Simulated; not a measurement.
# PaO2, PBE: a self-consistent calculation at fixed positions

Program: an electronic-structure code (development build), plane waves with its own PAW datasets. The cell is strained, with displaced atoms. It was generated, and needn't be a real material.

## Input

Lengths are in Å, energies in eV and positions fractional. Keys for the starting density, mixing and convergence are left out.

```yaml
crystal:
  lattice:
    - [0.004345, 2.801509, 2.79772]
    - [2.806029, -4.3e-05, 2.802108]
    - [2.809989, 2.809857, -0.004003]
  atoms:
    - { symbol: Pa, position: [0.97748, 0.028596, 0.013904] }
    - { symbol: O, position: [0.129596, 0.24021, 0.33984] }
    - { symbol: O, position: [0.77779, 0.732997, 0.739251] }
kpoints:
  mp_grid: { grid: [6, 6, 6], shift: [0.0, 0.5, 0.0] }
magnetization:
  spin_polarized: false
scf:
  occupations: { method: fermi_dirac }
  lower_state_search: "off"
hamiltonian:
  pseudopotentials: { kind: paw }
  xc: pbe
basis:
  ecutwfc: 420
```

## Result

- Free energy: -14787.6821 eV per cell, -4929.2274 eV per atom (its zero depends on the PAW datasets)
- Energy extrapolated to zero smearing: -14787.6251 eV per cell
- Valence electrons: 25
- k-points at the start of the run: 108
- Spin: not polarised

Electrons near each atom are the smooth valence density's integral over a sphere (radii in Å: Pa 1.40, O 0.95). The spheres may overlap, only waves up to 11 Å⁻¹ are summed, and the values aren't ionic charges.

| Atom | Electrons |
|---|---|
| Pa 1 | 9.76 |
| O 2 | 5.73 |
| O 3 | 5.70 |

Long-wave Fourier components of the smooth valence density, as the integral over the cell of the density times exp(-iG·r), in electrons:

| h k l | d, Å | Re | Im |
|---|---|---|---|
| 0 0 1 | 3.245 | 2.52 | 0.27 |
| 0 1 0 | 3.239 | 5.08 | -0.98 |
| 1 1 1 | 3.238 | 4.15 | -0.84 |
| 1 0 0 | 3.232 | 9.39 | 1.98 |
| 0 1 1 | 2.806 | -3.97 | 0.22 |
| 1 0 1 | 2.806 | -4.33 | -0.13 |
| 1 1 0 | 2.802 | -3.05 | -3.04 |
| 1 1 2 | 1.987 | 7.49 | -1.07 |
| 0 1 -1 | 1.986 | 7.10 | 1.74 |
| 1 2 1 | 1.983 | 7.42 | 0.76 |
| 1 0 -1 | 1.982 | 5.28 | 2.58 |
| 1 -1 0 | 1.981 | 6.75 | 1.59 |
| 2 1 1 | 1.980 | 6.19 | 2.05 |
| 1 0 2 | 1.694 | 1.52 | -0.17 |

This state isn't known to be the ground state.
